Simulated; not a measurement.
# Ge4Rh8, PBE: a self-consistent calculation at fixed positions

Program: an electronic-structure code (development build), plane waves with its own PAW datasets. The cell matches entry 9009208 of the Crystallography Open Database, at 1.044 times its volume per atom.

## Input

Lengths are in Å, energies in eV and positions fractional. Keys for the starting density, mixing and convergence are left out.

```yaml
crystal:
  lattice:
    - [7.680398, 0.0, 0.0]
    - [0.0, 5.519335, 0.0]
    - [0.0, 0.0, 4.058335]
  atoms:
    - { symbol: Ge, position: [0.605, 0.713, 0.25] }
    - { symbol: Ge, position: [0.395, 0.287, 0.75] }
    - { symbol: Ge, position: [0.105, 0.787, 0.75] }
    - { symbol: Ge, position: [0.895, 0.213, 0.25] }
    - { symbol: Rh, position: [0.207, 0.029, 0.25] }
    - { symbol: Rh, position: [0.793, 0.971, 0.75] }
    - { symbol: Rh, position: [0.707, 0.471, 0.75] }
    - { symbol: Rh, position: [0.293, 0.529, 0.25] }
    - { symbol: Rh, position: [0.571, 0.163, 0.25] }
    - { symbol: Rh, position: [0.429, 0.837, 0.75] }
    - { symbol: Rh, position: [0.071, 0.337, 0.75] }
    - { symbol: Rh, position: [0.929, 0.663, 0.25] }
kpoints:
  mp_grid: { grid: [3, 3, 5], shift: [0.0, 0.0, 0.0] }
magnetization:
  spin_polarized: false
scf:
  occupations: { method: fermi_dirac }
  lower_state_search: "off"
hamiltonian:
  pseudopotentials: { kind: paw }
  xc: pbe
basis:
  ecutwfc: 420
```

## Result

- Free energy: -68408.5960 eV per cell, -5700.7163 eV per atom (its zero depends on the PAW datasets)
- Energy extrapolated to zero smearing: -68408.4350 eV per cell
- Valence electrons: 192
- k-points at the start of the run: 12
- Spin: not polarised

Electrons near each atom are the smooth valence density's integral over a sphere (radii in Å: Ge 1.40, Rh 1.40). The spheres may overlap, only waves up to 11 Å⁻¹ are summed, and the values aren't ionic charges.

| Atom | Electrons |
|---|---|
| Ge 1 | 13.35 |
| Ge 2 | 13.35 |
| Ge 3 | 13.35 |
| Ge 4 | 13.35 |
| Rh 5 | 16.33 |
| Rh 6 | 16.33 |
| Rh 7 | 16.33 |
| Rh 8 | 16.33 |
| Rh 9 | 16.44 |
| Rh 10 | 16.44 |
| Rh 11 | 16.44 |
| Rh 12 | 16.44 |

Long-wave Fourier components of the smooth valence density, as its integral over the cell times exp(-iG·r), in electrons:

| h k l | d, Å | Re | Im |
|---|---|---|---|
| 1 1 0 | 4.482 | -2.89 | 0.00 |
| 1 -1 0 | 4.482 | -2.89 | 0.00 |
| 2 0 0 | 3.840 | -0.77 | 0.00 |
| 1 0 1 | 3.588 | -0.03 | 0.00 |
| 1 0 -1 | 3.588 | 0.03 | 0.00 |
| 2 1 0 | 3.152 | 3.49 | 0.00 |
| 2 -1 0 | 3.152 | -3.49 | 0.00 |
| 1 1 1 | 3.008 | 1.29 | 0.00 |
| 1 1 -1 | 3.008 | -1.29 | 0.00 |
| 1 -1 1 | 3.008 | -1.29 | 0.00 |
| 1 -1 -1 | 3.008 | 1.29 | 0.00 |
| 0 2 0 | 2.760 | -13.9 | 0.00 |
| 1 2 0 | 2.597 | 11.3 | 0.00 |
| 1 -2 0 | 2.597 | -11.3 | 0.00 |

This state isn't known to be the ground state.
